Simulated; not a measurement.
# Sb4Zr4Si4, PBE: a self-consistent calculation at fixed positions

Program: an electronic-structure code (development build), plane waves with its own PAW datasets. The cell is a known structure type with other elements put in, then strained and with its atoms displaced. It was generated, and needn't be a real material.

## Input

Lengths are in Å, energies in eV and positions fractional. Keys for the starting density, mixing and convergence are left out.

```yaml
crystal:
  lattice:
    - [6.969265, -0.028754, 0.012812]
    - [-0.018099, 4.099759, -0.037421]
    - [0.014798, -0.068664, 8.015536]
  atoms:
    - { symbol: Sb, position: [0.263356, 0.281073, 0.111627] }
    - { symbol: Sb, position: [0.237335, 0.776635, 0.614001] }
    - { symbol: Sb, position: [0.755833, 0.241104, 0.402628] }
    - { symbol: Sb, position: [0.725117, 0.713591, 0.905738] }
    - { symbol: Zr, position: [0.518067, 0.23664, 0.69917] }
    - { symbol: Zr, position: [0.980945, 0.750997, 0.198231] }
    - { symbol: Zr, position: [0.027022, 0.250663, 0.813384] }
    - { symbol: Zr, position: [0.485908, 0.736149, 0.29761] }
    - { symbol: Si, position: [0.638461, 0.252289, 0.06183] }
    - { symbol: Si, position: [0.849634, 0.742538, 0.577237] }
    - { symbol: Si, position: [0.157116, 0.25105, 0.441087] }
    - { symbol: Si, position: [0.352907, 0.749896, 0.913697] }
kpoints:
  mp_grid: { grid: [3, 5, 3], shift: [0.5, 0.5, 0.5] }
magnetization:
  spin_polarized: false
scf:
  occupations: { method: fermi_dirac }
  lower_state_search: "off"
hamiltonian:
  pseudopotentials: { kind: paw }
  xc: pbe
basis:
  ecutwfc: 420
```

## Result

- Free energy: -45213.6881 eV per cell, -3767.8073 eV per atom (its zero depends on the PAW datasets)
- Energy extrapolated to zero smearing: -45213.5647 eV per cell
- Valence electrons: 124
- k-points at the start of the run: 23
- Spin: not polarised

Electrons near each atom are the smooth valence density's integral over a sphere (radii in Å: Sb 1.40, Zr 1.40, Si 1.40). The spheres may overlap, only waves up to 11 Å⁻¹ are summed, and the values aren't ionic charges.

| Atom | Electrons |
|---|---|
| Sb 1 | 13.47 |
| Sb 2 | 13.53 |
| Sb 3 | 13.44 |
| Sb 4 | 13.53 |
| Zr 5 | 10.15 |
| Zr 6 | 10.04 |
| Zr 7 | 10.07 |
| Zr 8 | 10.09 |
| Si 9 | 3.62 |
| Si 10 | 3.44 |
| Si 11 | 3.46 |
| Si 12 | 3.57 |

Long-wave Fourier components of the smooth valence density, as its integral over the cell times exp(-iG·r), in electrons:

| h k l | d, Å | Re | Im |
|---|---|---|---|
| 0 0 1 | 8.014 | 1.23 | 0.40 |
| 1 0 0 | 6.969 | -2.12 | -0.53 |
| 1 0 1 | 5.268 | 4.07 | -0.47 |
| 1 0 -1 | 5.250 | 1.67 | -0.01 |
| 0 1 0 | 4.099 | -2.34 | -0.28 |
| 0 0 2 | 4.007 | -8.51 | -0.52 |
| 0 1 -1 | 3.676 | -5.06 | -0.93 |
| 0 1 1 | 3.624 | -5.37 | 2.84 |
| 1 -1 0 | 3.546 | 0.98 | -1.26 |
| 1 1 0 | 3.520 | 0.34 | -1.46 |
| 2 0 0 | 3.485 | -13.9 | -3.27 |
| 1 0 2 | 3.479 | -31.5 | 3.71 |
| 1 0 -2 | 3.469 | 32.5 | 4.54 |
| 1 -1 1 | 3.264 | 30.2 | -0.81 |

This state isn't known to be the ground state.
